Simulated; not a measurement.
# FeNi, PBEsol: a self-consistent calculation at fixed positions

Program: an electronic-structure code (development build), plane waves with its own PAW datasets. The cell is a known structure type with other elements put in, at an estimated volume. It was generated, and needn't be a real material.

## Input

Lengths are in Å, energies in eV and positions fractional. Keys for the starting density, mixing and convergence are left out.

```yaml
crystal:
  lattice:
    - [2.51848492, 0.0, 0.0]
    - [-1.25924246, 2.18107192, 0.0]
    - [0.0, 0.0, 4.07994557]
  atoms:
    - { symbol: Fe, position: [0.333333333, 0.666666667, 0.25], spin: 2.73, spin_axis: [-0.71459, -0.45235, 0.53361] }
    - { symbol: Ni, position: [0.666666667, 0.333333333, 0.75], spin: 1.36, spin_axis: [0.62818, -0.62306, -0.46604] }
kpoints:
  mp_grid: { grid: [8, 8, 5], shift: [0.0, 0.0, 0.0] }
magnetization:
  noncollinear: true
  spin_orbit: false
scf:
  occupations: { method: gaussian, width: 0.05 }
hamiltonian:
  pseudopotentials: { kind: paw }
  xc: pbesol
basis:
  ecutwfc: 420
```

## Result

The moments were held by a constraint that the input above leaves out: spin_locking {"lock_directions": true}.

- Free energy: -10253.6083 eV per cell, -5126.8041 eV per atom (its zero depends on the PAW datasets)
- Energy extrapolated to zero smearing: -10253.6052 eV per cell
- Valence electrons: 34
- k-points at the start of the run: 30
- Spin: spinor wavefunctions
- Total spin moment of the cell: about (-1.9, -1.2, 1.4) μB

Electrons near each atom are the smooth valence density's integral over a sphere (radii in Å: Fe 1.40, Ni 1.38). The spheres may overlap, only waves up to 11 Å⁻¹ are summed, and the values aren't ionic charges. The spin moments are the program's own, under a smooth weight round each atom that overlaps its neighbours', so an atom can show some of a neighbour's spin and they needn't add up to the total.

| Atom | Electrons | Spin moment (x, y, z), μB |
|---|---|---|
| Fe 1 | 15.98 | -1.82, -1.15, 1.36 |
| Ni 2 | 18.06 | -0.03, -0.02, 0.02 |

Long-wave Fourier components of the smooth valence density, as the integral over the cell of the density times exp(-iG·r), in electrons:

| h k l | d, Å | Re | Im |
|---|---|---|---|
| 0 0 1 | 4.080 | 0.00 | 2.16 |
| 0 1 0 | 2.181 | -10.1 | -1.86 |
| 1 0 0 | 2.181 | -10.1 | 1.86 |
| 1 -1 0 | 2.181 | -10.1 | -1.86 |
| 0 0 2 | 2.040 | -19.1 | 0.00 |
| 0 1 1 | 1.923 | 15.7 | -1.03 |
| 0 1 -1 | 1.923 | -15.7 | 1.03 |
| 1 0 1 | 1.923 | -15.7 | -1.03 |
| 1 0 -1 | 1.923 | 15.7 | 1.03 |
| 1 -1 1 | 1.923 | 15.7 | -1.03 |
| 1 -1 -1 | 1.923 | -15.7 | 1.03 |
| 0 1 2 | 1.490 | 6.81 | 1.59 |
| 0 1 -2 | 1.490 | 6.81 | 1.59 |
| 1 0 2 | 1.490 | 6.81 | -1.59 |
